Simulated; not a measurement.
# F6Ti2, r2SCAN +U: a self-consistent calculation at fixed positions

Program: an electronic-structure code (development build), plane waves with its own PAW datasets. The cell is a known structure type with other elements put in, at an estimated volume. It was generated, and needn't be a real material.

## Input

Lengths are in Å, energies in eV and positions fractional. Keys for the starting density, mixing and convergence are left out.

```yaml
crystal:
  lattice:
    - [7.68177304, 0.0, 0.0]
    - [0.0, 3.84088652, 0.0]
    - [0.0, 0.0, 3.84088652]
  atoms:
    - { symbol: F, position: [0.25, 0.0, 0.0] }
    - { symbol: F, position: [0.75, 0.0, 0.0] }
    - { symbol: F, position: [0.0, 0.5, 0.0] }
    - { symbol: F, position: [0.5, 0.5, 0.0] }
    - { symbol: F, position: [0.0, 0.0, 0.5] }
    - { symbol: F, position: [0.5, 0.0, 0.5] }
    - { symbol: Ti, position: [0.0, 0.0, 0.0], spin: 1.0 }
    - { symbol: Ti, position: [0.5, 0.0, 0.0], spin: -1.0 }
kpoints:
  mp_grid: { grid: [3, 5, 5], shift: [0.0, 0.5, 0.5] }
magnetization:
  spin_polarized: true
scf:
  occupations: { method: cold, width: 0.0175 }
hamiltonian:
  pseudopotentials: { kind: paw }
  xc: r2scan
  hubbard:
    projectors: all-electron-ortho-atomic
    sites: [{ species: Ti, l: d, u: 5.3, j: 0.75 }]
total_charge: 1
basis:
  ecutwfc: 500
```

## Result

- Free energy: -9878.3723 eV per cell, -1234.7965 eV per atom (its zero depends on the PAW datasets)
- Energy extrapolated to zero smearing: -9878.3721 eV per cell
- Valence electrons: 65
- k-points at the start of the run: 12
- Spin: collinear
- Total spin moment of the cell: about 0.0 μB

Electrons near each atom are the smooth valence density's integral over a sphere (radii in Å: F 0.96, Ti 1.40). The spheres may overlap, only waves up to 11 Å⁻¹ are summed, and the values aren't ionic charges. The spin moments are the program's own, from other spheres that don't overlap.

| Atom | Electrons | Spin moment, μB |
|---|---|---|
| F 1 | 6.80 | 0.00 |
| F 2 | 6.80 | 0.00 |
| F 3 | 6.80 | -0.02 |
| F 4 | 6.80 | 0.02 |
| F 5 | 6.80 | -0.02 |
| F 6 | 6.80 | 0.02 |
| Ti 7 | 11.59 | 0.40 |
| Ti 8 | 11.59 | -0.40 |

Long-wave Fourier components of the smooth valence density, as its integral over the cell times exp(-iG·r), in electrons:

| h k l | d, Å | Re | Im |
|---|---|---|---|
| 0 0 1 | 3.841 | 28.3 | 0.00 |
| 0 1 0 | 3.841 | 28.3 | 0.00 |
| 2 0 0 | 3.841 | 28.5 | 0.00 |
| 0 1 1 | 2.716 | 2.49 | 0.00 |
| 0 1 -1 | 2.716 | 2.49 | 0.00 |
| 2 0 1 | 2.716 | 2.57 | 0.00 |
| 2 0 -1 | 2.716 | 2.57 | 0.00 |
| 2 1 0 | 2.716 | 2.57 | 0.00 |
| 2 -1 0 | 2.716 | 2.57 | 0.00 |
| 2 1 1 | 2.217 | -16.0 | 0.00 |
| 2 1 -1 | 2.217 | -16.0 | 0.00 |
| 2 -1 1 | 2.217 | -16.0 | 0.00 |
| 2 -1 -1 | 2.217 | -16.0 | 0.00 |
| 0 0 2 | 1.920 | 32.0 | 0.00 |

This state isn't known to be the ground state.
